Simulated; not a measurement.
# O4Zr2, a composed functional: a self-consistent calculation at fixed positions

Program: an electronic-structure code (development build), plane waves with its own PAW datasets. The cell is strained, with displaced atoms. It was generated, and needn't be a real material.

## Input

Lengths are in Å, energies in eV and positions fractional. Keys for the starting density, mixing and convergence are left out.

```yaml
crystal:
  lattice:
    - [3.49871538, -0.00770417, 0.01966115]
    - [-0.00770417, 3.51030655, -0.01582155]
    - [0.02836611, -0.02282653, 5.02873909]
  atoms:
    - { symbol: O, position: [0.01119407, 0.5246656, 0.02594322] }
    - { symbol: O, position: [0.9934546, 0.5083063, 0.55885078] }
    - { symbol: O, position: [0.4616912, 0.97200059, 0.44077818] }
    - { symbol: O, position: [0.53956394, 0.00073242, 0.9337066] }
    - { symbol: Zr, position: [0.00223325, 0.99389645, 0.00278211] }
    - { symbol: Zr, position: [0.51698713, 0.48815655, 0.4872351] }
kpoints:
  mp_grid: { grid: [3, 3, 2], shift: [0, 0, 0] }
magnetization:
  spin_polarized: false
scf:
  occupations: { method: fermi_dirac }
hamiltonian:
  pseudopotentials: { kind: paw }
  xc: { preset: r2scan0, exx: 0.117 }
basis:
  ecutwfc: 500
```

## Result

The hybrid ran on the mesh above. Its free energy and density were then corrected to a 5×5×4 mesh, by adding the change that an r2SCAN run showed between the two meshes.

- Free energy: -10661.6047 eV per cell, -1776.9341 eV per atom (its zero depends on the PAW datasets)
- Valence electrons: 48
- k-points at the start of the run: 10
- Spin: not polarised

Electrons near each atom are the smooth valence density's integral over a sphere (radii in Å: O 0.95, Zr 1.40). The spheres may overlap, only waves up to 11 Å⁻¹ are summed, and the values aren't ionic charges.

| Atom | Electrons |
|---|---|
| O 1 | 6.22 |
| O 2 | 6.14 |
| O 3 | 6.14 |
| O 4 | 6.18 |
| Zr 5 | 12.74 |
| Zr 6 | 12.36 |

Long-wave Fourier components of the smooth valence density, as its integral over the cell times exp(-iG·r), in electrons:

| h k l | d, Å | Re | Im |
|---|---|---|---|
| 0 0 1 | 5.028 | 0.26 | 0.47 |
| 0 1 0 | 3.510 | 0.03 | 1.65 |
| 1 0 0 | 3.498 | 0.36 | 0.54 |
| 0 1 -1 | 2.890 | 10.9 | 0.69 |
| 1 0 1 | 2.887 | 10.7 | 1.89 |
| 0 1 1 | 2.866 | 11.4 | 0.03 |
| 1 0 -1 | 2.857 | 12.5 | -0.23 |
| 0 0 2 | 2.514 | 22.5 | 2.33 |
| 1 -1 0 | 2.483 | -6.69 | -1.09 |
| 1 1 0 | 2.473 | -6.18 | 0.28 |
| 1 -1 1 | 2.239 | -0.40 | 0.34 |
| 1 1 1 | 2.220 | -0.97 | 1.83 |
| 1 1 -1 | 2.217 | 0.58 | 4.43 |
| 1 -1 -1 | 2.214 | 0.46 | 2.69 |

This state isn't known to be the ground state.
